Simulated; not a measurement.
# Te2I2Bi2, PBE with spin-orbit coupling: a self-consistent calculation at fixed positions

Program: an electronic-structure code (development build), plane waves with its own PAW datasets. The cell is strained, with displaced atoms. It was generated, and needn't be a real material.

## Input

Lengths are in Å, energies in eV and positions fractional. Keys for the starting density, mixing and convergence are left out.

```yaml
crystal:
  lattice:
    - [6.586376, 3.690013, 0.032697]
    - [-2.264126, 3.808948, 0.079864]
    - [4.388161, 0.064152, 7.068627]
  atoms:
    - { symbol: Te, position: [0.12304, 0.220983, 0.405142] }
    - { symbol: Te, position: [0.617644, 0.73363, 0.43371] }
    - { symbol: I, position: [0.301862, 0.379904, 0.721915] }
    - { symbol: I, position: [0.792961, 0.867582, 0.718006] }
    - { symbol: Bi, position: [0.981589, 0.019102, 0.023374] }
    - { symbol: Bi, position: [0.50802, 0.4754, 0.979939] }
kpoints:
  mp_grid: { grid: [3, 4, 3], shift: [0.0, 0.0, 0.0] }
magnetization:
  noncollinear: true
  spin_orbit: true
scf:
  occupations: { method: fermi_dirac }
hamiltonian:
  pseudopotentials: { kind: paw_fr }
  xc: pbe
basis:
  ecutwfc: 420
```

## Result

- Free energy: -53872.1691 eV per cell, -8978.6949 eV per atom (its zero depends on the PAW datasets)
- Energy extrapolated to zero smearing: -53872.0861 eV per cell
- Valence electrons: 96
- k-points at the start of the run: 19
- Spin: spinor wavefunctions, with every site's spin moment under 0.01 μB

Electrons near each atom are the smooth valence density's integral over a sphere (radii in Å: Te 1.40, I 1.40, Bi 1.40). The spheres may overlap, only waves up to 11 Å⁻¹ are summed, and the values aren't ionic charges.

| Atom | Electrons |
|---|---|
| Te 1 | 13.91 |
| Te 2 | 13.92 |
| I 3 | 14.99 |
| I 4 | 14.99 |
| Bi 5 | 12.68 |
| Bi 6 | 12.72 |

Long-wave Fourier components of the smooth valence density, as its integral over the cell times exp(-iG·r), in electrons:

| h k l | d, Å | Re | Im |
|---|---|---|---|
| 0 0 1 | 7.089 | -4.84 | 15.6 |
| 1 0 1 | 6.687 | -0.60 | -4.55 |
| 1 0 0 | 6.636 | -1.16 | 1.99 |
| 0 1 0 | 4.270 | 0.29 | -2.07 |
| 0 1 -1 | 4.184 | 1.66 | -0.04 |
| 1 0 2 | 4.022 | 0.42 | -0.07 |
| 1 0 -1 | 3.989 | 2.34 | 5.50 |
| 1 -1 1 | 3.863 | -3.93 | -1.73 |
| 1 1 0 | 3.776 | -4.79 | 3.72 |
| 2 0 1 | 3.773 | -1.96 | -2.01 |
| 0 0 2 | 3.544 | 7.54 | 9.20 |
| 1 -1 0 | 3.430 | 53.5 | 23.5 |
| 1 1 1 | 3.383 | 2.41 | 7.13 |
| 1 -1 2 | 3.354 | 0.79 | 3.48 |

This state isn't known to be the ground state.
